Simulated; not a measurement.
# CoTaBa2O6, PBE +U: a self-consistent calculation at fixed positions

Program: an electronic-structure code (development build), plane waves with its own PAW datasets. The cell is a known structure type with other elements put in, at an estimated volume. It was generated, and needn't be a real material.

## Input

Lengths are in Å, energies in eV and positions fractional. Keys for the starting density, mixing and convergence are left out.

```yaml
crystal:
  lattice:
    - [0.0, 3.95555444, 3.95555444]
    - [3.95555444, 0.0, 3.95555444]
    - [3.95555444, 3.95555444, 0.0]
  atoms:
    - { symbol: Co, position: [0.0, 0.0, 0.0], spin: 4.0 }
    - { symbol: Ta, position: [0.5, 0.5, 0.5] }
    - { symbol: Ba, position: [0.25, 0.25, 0.25] }
    - { symbol: Ba, position: [0.75, 0.75, 0.75] }
    - { symbol: O, position: [0.751545015, 0.248454985, 0.248454985] }
    - { symbol: O, position: [0.248454985, 0.751545015, 0.751545015] }
    - { symbol: O, position: [0.248454985, 0.751545015, 0.248454985] }
    - { symbol: O, position: [0.751545015, 0.248454985, 0.751545015] }
    - { symbol: O, position: [0.248454985, 0.248454985, 0.751545015] }
    - { symbol: O, position: [0.751545015, 0.751545015, 0.248454985] }
kpoints:
  mp_grid: { grid: [4, 4, 4], shift: [0.0, 0.0, 0.0] }
magnetization:
  spin_polarized: true
scf:
  occupations: { method: fermi_dirac, width: 0.0607 }
hamiltonian:
  pseudopotentials: { kind: paw }
  xc: pbe
  hubbard:
    projectors: all-electron-ortho-atomic
    sites: [{ species: Co, l: d, u_eff: 5.2 }]
basis:
  ecutwfc: 420
```

## Result

- Free energy: -30369.2267 eV per cell, -3036.9227 eV per atom (its zero depends on the PAW datasets)
- Energy extrapolated to zero smearing: -30369.2267 eV per cell
- Valence electrons: 86
- k-points at the start of the run: 36 (the crystal's symmetry wasn't imposed)
- Spin: collinear, with every site's spin moment under 0.01 μB

Electrons near each atom are the smooth valence density's integral over a sphere (radii in Å: Co 1.39, Ta 1.40, Ba 1.40, O 0.95). The spheres may overlap, only waves up to 11 Å⁻¹ are summed, and the values aren't ionic charges.

| Atom | Electrons |
|---|---|
| Co 1 | 17.28 |
| Ta 2 | 11.95 |
| Ba 3 | 7.47 |
| Ba 4 | 7.47 |
| O 5 | 5.74 |
| O 6 | 5.74 |
| O 7 | 5.74 |
| O 8 | 5.74 |
| O 9 | 5.74 |
| O 10 | 5.74 |

Eigenvalues of the Hubbard occupation matrices (spin up; spin down):

- Co 1 3d: 0.32 0.32 0.99 0.99 0.99; 0.32 0.32 0.99 0.99 0.99

Long-wave Fourier components of the smooth valence density, as its integral over the cell times exp(-iG·r), in electrons:

| h k l | d, Å | Re | Im |
|---|---|---|---|
| 0 1 0 | 4.567 | 5.64 | 0.00 |
| 1 0 0 | 4.567 | 5.64 | 0.00 |
| 0 0 1 | 4.567 | 5.64 | 0.00 |
| 1 1 1 | 4.567 | 5.64 | 0.00 |
| 1 1 0 | 3.956 | 22.0 | 0.00 |
| 0 1 1 | 3.956 | 22.0 | 0.00 |
| 1 0 1 | 3.956 | 22.0 | 0.00 |
| 1 -1 0 | 2.797 | 15.2 | 0.00 |
| 0 1 -1 | 2.797 | 15.2 | 0.00 |
| 1 0 -1 | 2.797 | 15.2 | 0.00 |
| 1 2 1 | 2.797 | 15.2 | 0.00 |
| 2 1 1 | 2.797 | 15.2 | 0.00 |
| 1 1 2 | 2.797 | 15.2 | 0.00 |
| 1 -1 1 | 2.385 | 6.07 | 0.00 |

This state isn't known to be the ground state.
